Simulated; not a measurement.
# VF3Rb, PBE +U: a self-consistent calculation at fixed positions

Program: an electronic-structure code (development build), plane waves with its own PAW datasets. The cell is a known structure type with other elements put in, then strained and with its atoms displaced. It was generated, and needn't be a real material.

## Input

Lengths are in Å, energies in eV and positions fractional. Keys for the starting density, mixing and convergence are left out.

```yaml
crystal:
  lattice:
    - [4.394455, -0.067105, -0.049572]
    - [-0.067105, 4.324883, -0.034799]
    - [-0.049572, -0.034799, 4.351572]
  atoms:
    - { symbol: V, position: [0.507043, 0.505776, 0.52037] }
    - { symbol: F, position: [0.511374, 0.519383, 0.996065] }
    - { symbol: F, position: [0.987948, 0.48842, 0.502533] }
    - { symbol: F, position: [0.491116, 0.997585, 0.503329] }
    - { symbol: Rb, position: [0.0042, 0.01385, 0.005403] }
kpoints:
  mp_grid: { grid: [4, 4, 4], shift: [0.0, 0.5, 0.0] }
magnetization:
  spin_polarized: false
scf:
  occupations: { method: methfessel_paxton, width: 0.0167 }
  lower_state_search: "off"
hamiltonian:
  pseudopotentials: { kind: paw }
  xc: pbe
  hubbard:
    projectors: all-electron-ortho-atomic
    sites: [{ species: V, l: d, u_eff: 3.52 }]
basis:
  ecutwfc: 420
```

## Result

- Free energy: -8605.4715 eV per cell, -1721.0943 eV per atom (its zero depends on the PAW datasets)
- Energy extrapolated to zero smearing: -8605.4716 eV per cell
- Valence electrons: 43
- k-points at the start of the run: 32
- Spin: not polarised

Electrons near each atom are the smooth valence density's integral over a sphere (radii in Å: V 1.40, F 0.96, Rb 1.40). The spheres may overlap, only waves up to 11 Å⁻¹ are summed, and the values aren't ionic charges.

| Atom | Electrons |
|---|---|
| V 1 | 11.89 |
| F 2 | 6.71 |
| F 3 | 6.70 |
| F 4 | 6.70 |
| Rb 5 | 7.46 |

Eigenvalues of the Hubbard occupation matrices (for one spin):

- V 1 3d: 0.04 0.08 0.09 0.54 0.99

Long-wave Fourier components of the smooth valence density, as its integral over the cell times exp(-iG·r), in electrons:

| h k l | d, Å | Re | Im |
|---|---|---|---|
| 1 0 0 | 4.392 | -10.5 | 0.87 |
| 0 0 1 | 4.350 | -10.4 | 1.48 |
| 0 1 0 | 4.323 | -10.4 | 0.26 |
| 1 -1 0 | 3.130 | 7.46 | 0.23 |
| 1 0 -1 | 3.127 | 7.29 | 1.21 |
| 0 1 -1 | 3.092 | 7.23 | 1.67 |
| 1 0 1 | 3.056 | 6.95 | -1.59 |
| 0 1 1 | 3.041 | 6.90 | -1.00 |
| 1 1 0 | 3.034 | 6.82 | -3.44 |
| 1 -1 -1 | 2.546 | 10.8 | -0.06 |
| 1 -1 1 | 2.535 | 10.7 | 1.51 |
| 1 1 -1 | 2.521 | 10.5 | -0.41 |
| 1 1 1 | 2.457 | 10.5 | 1.12 |
| 2 0 0 | 2.196 | 21.8 | -0.15 |

This state isn't known to be the ground state.
